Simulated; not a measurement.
# Hg2Cl8PtRb2, a composed functional: a self-consistent calculation at fixed positions

Program: an electronic-structure code (development build), plane waves with its own PAW datasets. The cell is a known structure type with other elements put in, at an estimated volume, with no exact symmetry. It was generated, and needn't be a real material.

## Input

Lengths are in Å, energies in eV and positions fractional. Keys for the starting density, mixing and convergence are left out.

```yaml
crystal:
  lattice:
    - [5.67436112, 3.38221951, 0.01869674]
    - [5.69580641, -3.41822381, 0.01670781]
    - [3.30555582, -0.01325325, -9.26661387]
  atoms:
    - { symbol: Hg, position: [0.158522, 0.147267, 0.599946] }
    - { symbol: Hg, position: [0.877786, 0.889452, 0.380222] }
    - { symbol: Cl, position: [0.860664, 0.961873, 0.674677] }
    - { symbol: Cl, position: [0.02335, 0.130109, 0.299353] }
    - { symbol: Cl, position: [0.912337, 0.38666, 0.860726] }
    - { symbol: Cl, position: [0.682507, 0.094676, 0.157307] }
    - { symbol: Cl, position: [0.025913, 0.625816, 0.111055] }
    - { symbol: Cl, position: [0.350395, 0.922859, 0.835809] }
    - { symbol: Pt, position: [0.977102, 0.959116, 0.019797] }
    - { symbol: Rb, position: [0.327018, 0.370648, 0.862337] }
    - { symbol: Rb, position: [0.587549, 0.649263, 0.180738] }
    - { symbol: Cl, position: [0.360296, 0.342499, 0.495692] }
    - { symbol: Cl, position: [0.648288, 0.626487, 0.482232] }
kpoints:
  mp_grid: { grid: [3, 3, 2], shift: [0.5, 0.0, 0.5] }
magnetization:
  spin_polarized: false
scf:
  occupations: { method: cold, width: 0.0195 }
  lower_state_search: "off"
hamiltonian:
  pseudopotentials: { kind: paw }
  xc:
    exchange: { pbe: { weight: 1.0, kappa: 1.242, mu: 0.1035 } }
    correlation: lyp
basis:
  ecutwfc: 420
```

## Result

- Free energy: -54377.7449 eV per cell, -4182.9035 eV per atom (its zero depends on the PAW datasets)
- Energy extrapolated to zero smearing: -54377.7449 eV per cell
- Valence electrons: 132
- k-points at the start of the run: 9
- Spin: not polarised

Electrons near each atom are the smooth valence density's integral over a sphere (radii in Å: Hg 1.40, Cl 1.28, Pt 1.40, Rb 1.40). The spheres may overlap, only waves up to 11 Å⁻¹ are summed, and the values aren't ionic charges.

| Atom | Electrons |
|---|---|
| Hg 1 | 18.62 |
| Hg 2 | 18.72 |
| Cl 3 | 6.10 |
| Cl 4 | 6.42 |
| Cl 5 | 6.18 |
| Cl 6 | 6.69 |
| Cl 7 | 6.59 |
| Cl 8 | 6.20 |
| Pt 9 | 17.54 |
| Rb 10 | 7.50 |
| Rb 11 | 7.49 |
| Cl 12 | 6.34 |
| Cl 13 | 6.11 |

Long-wave Fourier components of the smooth valence density, as its integral over the cell times exp(-iG·r), in electrons:

| h k l | d, Å | Re | Im |
|---|---|---|---|
| 0 0 1 | 9.277 | -5.43 | -5.26 |
| 0 1 0 | 5.758 | 33.4 | -2.00 |
| 1 0 0 | 5.728 | 35.1 | 3.85 |
| 1 1 1 | 5.503 | 30.7 | -2.75 |
| 1 1 0 | 5.361 | 6.61 | 5.77 |
| 0 1 1 | 5.340 | 14.9 | 4.35 |
| 1 0 1 | 5.313 | 27.3 | -1.92 |
| 0 0 2 | 4.638 | 13.3 | -1.20 |
| 0 1 -1 | 4.541 | -23.7 | 10.3 |
| 1 0 -1 | 4.528 | -21.7 | 6.50 |
| 1 1 2 | 4.284 | -8.68 | 8.01 |
| 1 1 -1 | 4.089 | -4.50 | 15.2 |
| 0 1 2 | 3.977 | -4.23 | -3.90 |
| 1 0 2 | 3.965 | 2.28 | -5.42 |

This state isn't known to be the ground state.
